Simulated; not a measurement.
# Co2O4H2, PBE: a self-consistent calculation at fixed positions

Program: an electronic-structure code (development build), plane waves with its own PAW datasets. The cell is strained, with displaced atoms. It was generated, and needn't be a real material.

## Input

Lengths are in Å, energies in eV and positions fractional. Keys for the starting density, mixing and convergence are left out.

```yaml
crystal:
  lattice:
    - [4.269746, 2.457368, -0.034652]
    - [-1.398142, 2.413882, -0.016353]
    - [-1.424965, 0.759689, 4.440835]
  atoms:
    - { symbol: Co, position: [0.996864, 0.005601, 0.009463] }
    - { symbol: Co, position: [0.495598, 0.504475, 0.996019] }
    - { symbol: O, position: [0.208792, 0.408943, 0.20202] }
    - { symbol: O, position: [0.712569, 0.912837, 0.214489] }
    - { symbol: O, position: [0.298085, 0.12592, 0.776134] }
    - { symbol: O, position: [0.787187, 0.578521, 0.76583] }
    - { symbol: H, position: [0.251099, 0.229445, 0.495032] }
    - { symbol: H, position: [0.737895, 0.739992, 0.484035] }
kpoints:
  mp_grid: { grid: [4, 7, 4], shift: [0.0, 0.5, 0.5] }
magnetization:
  spin_polarized: false
scf:
  occupations: { method: fermi_dirac }
  lower_state_search: "off"
hamiltonian:
  pseudopotentials: { kind: paw }
  xc: pbe
basis:
  ecutwfc: 420
```

## Result

- Free energy: -12551.6729 eV per cell, -1568.9591 eV per atom (its zero depends on the PAW datasets)
- Energy extrapolated to zero smearing: -12551.6708 eV per cell
- Valence electrons: 60
- k-points at the start of the run: 56
- Spin: not polarised

Electrons near each atom are the smooth valence density's integral over a sphere (radii in Å: Co 1.39, O 0.95, H 0.66). The spheres may overlap, only waves up to 11 Å⁻¹ are summed, and the values aren't ionic charges.

| Atom | Electrons |
|---|---|
| Co 1 | 18.14 |
| Co 2 | 18.19 |
| O 3 | 5.81 |
| O 4 | 5.82 |
| O 5 | 5.77 |
| O 6 | 5.75 |
| H 7 | 0.69 |
| H 8 | 0.77 |

Long-wave Fourier components of the smooth valence density, as the integral over the cell of the density times exp(-iG·r), in electrons:

| h k l | d, Å | Re | Im |
|---|---|---|---|
| 1 0 0 | 4.832 | -0.28 | 0.03 |
| 0 0 1 | 4.443 | 31.6 | -0.28 |
| 1 0 -1 | 3.644 | -0.03 | 0.78 |
| 1 0 1 | 2.992 | 0.06 | -2.09 |
| 0 1 0 | 2.670 | -0.66 | -1.14 |
| 0 1 1 | 2.652 | 0.71 | -2.40 |
| 2 0 0 | 2.416 | 8.24 | 1.25 |
| 1 1 0 | 2.392 | 10.0 | 0.39 |
| 1 -1 -1 | 2.389 | 8.42 | 2.17 |
| 2 0 -1 | 2.321 | 26.7 | 0.98 |
| 1 -1 0 | 2.285 | 26.8 | 1.32 |
| 1 1 1 | 2.266 | 28.7 | -0.18 |
| 0 0 2 | 2.221 | 8.82 | -2.29 |
| 1 0 -2 | 2.187 | 0.14 | 1.52 |

This state isn't known to be the ground state. Spin polarisation was switched off, and a magnetic state may lie much lower.
